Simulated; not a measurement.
# OH2, r2SCAN: a self-consistent calculation at fixed positions

Program: an electronic-structure code (development build), plane waves with its own PAW datasets. The system is an isolated atom, molecule or cluster in a periodic box.

## Input

Lengths are in Å, energies in eV and positions fractional. Keys for the starting density, mixing and convergence are left out.

```yaml
crystal:
  lattice:
    - [10.674842, 0.0, 0.0]
    - [0.0, 11.943905, 0.0]
    - [0.0, 0.0, 11.25509]
  atoms:
    - { symbol: O, position: [0.495389588, 0.506701982, 0.461420417] }
    - { symbol: H, position: [0.513498351, 0.565190083, 0.538579583] }
    - { symbol: H, position: [0.486501649, 0.434809917, 0.494956109] }
kpoints:
  mp_grid: { grid: [1, 1, 1], shift: [0.0, 0.0, 0.0] }
magnetization:
  spin_polarized: false
scf:
  occupations: { method: fermi_dirac, width: 0.0311 }
  lower_state_search: "off"
hamiltonian:
  pseudopotentials: { kind: paw }
  xc: r2scan
basis:
  ecutwfc: 500
```

## Result

- Free energy: -599.8221 eV per cell, -199.9407 eV per atom (its zero depends on the PAW datasets)
- Energy extrapolated to zero smearing: -599.8221 eV per cell
- Valence electrons: 8
- k-points at the start of the run: 1
- Spin: not polarised

Electrons near each atom are the smooth valence density's integral over a sphere (radii in Å: O 0.95, H 0.66). The spheres may overlap, only waves up to 11 Å⁻¹ are summed, and the values aren't ionic charges.

| Atom | Electrons |
|---|---|
| O 1 | 5.86 |
| H 2 | 0.72 |
| H 3 | 1.12 |

Long-wave Fourier components of the smooth valence density, as its integral over the cell times exp(-iG·r), in electrons:

| h k l | d, Å | Re | Im |
|---|---|---|---|
| 0 1 0 | 11.944 | -7.71 | 0.28 |
| 0 0 1 | 11.255 | -7.57 | -1.40 |
| 1 0 0 | 10.675 | -7.72 | -0.18 |
| 0 1 1 | 8.191 | 7.29 | 1.12 |
| 0 1 -1 | 8.191 | 7.28 | -1.63 |
| 1 1 0 | 7.959 | 7.41 | -0.09 |
| 1 -1 0 | 7.959 | 7.46 | 0.45 |
| 1 0 1 | 7.745 | 7.25 | 1.53 |
| 1 0 -1 | 7.745 | 7.36 | -1.18 |
| 1 1 1 | 6.498 | -6.98 | -1.26 |
| 1 1 -1 | 6.498 | -7.06 | 1.41 |
| 1 -1 1 | 6.498 | -7.01 | -1.74 |
| 1 -1 -1 | 6.498 | -7.12 | 0.91 |
| 0 2 0 | 5.972 | 6.89 | -0.52 |

This state isn't known to be the ground state.
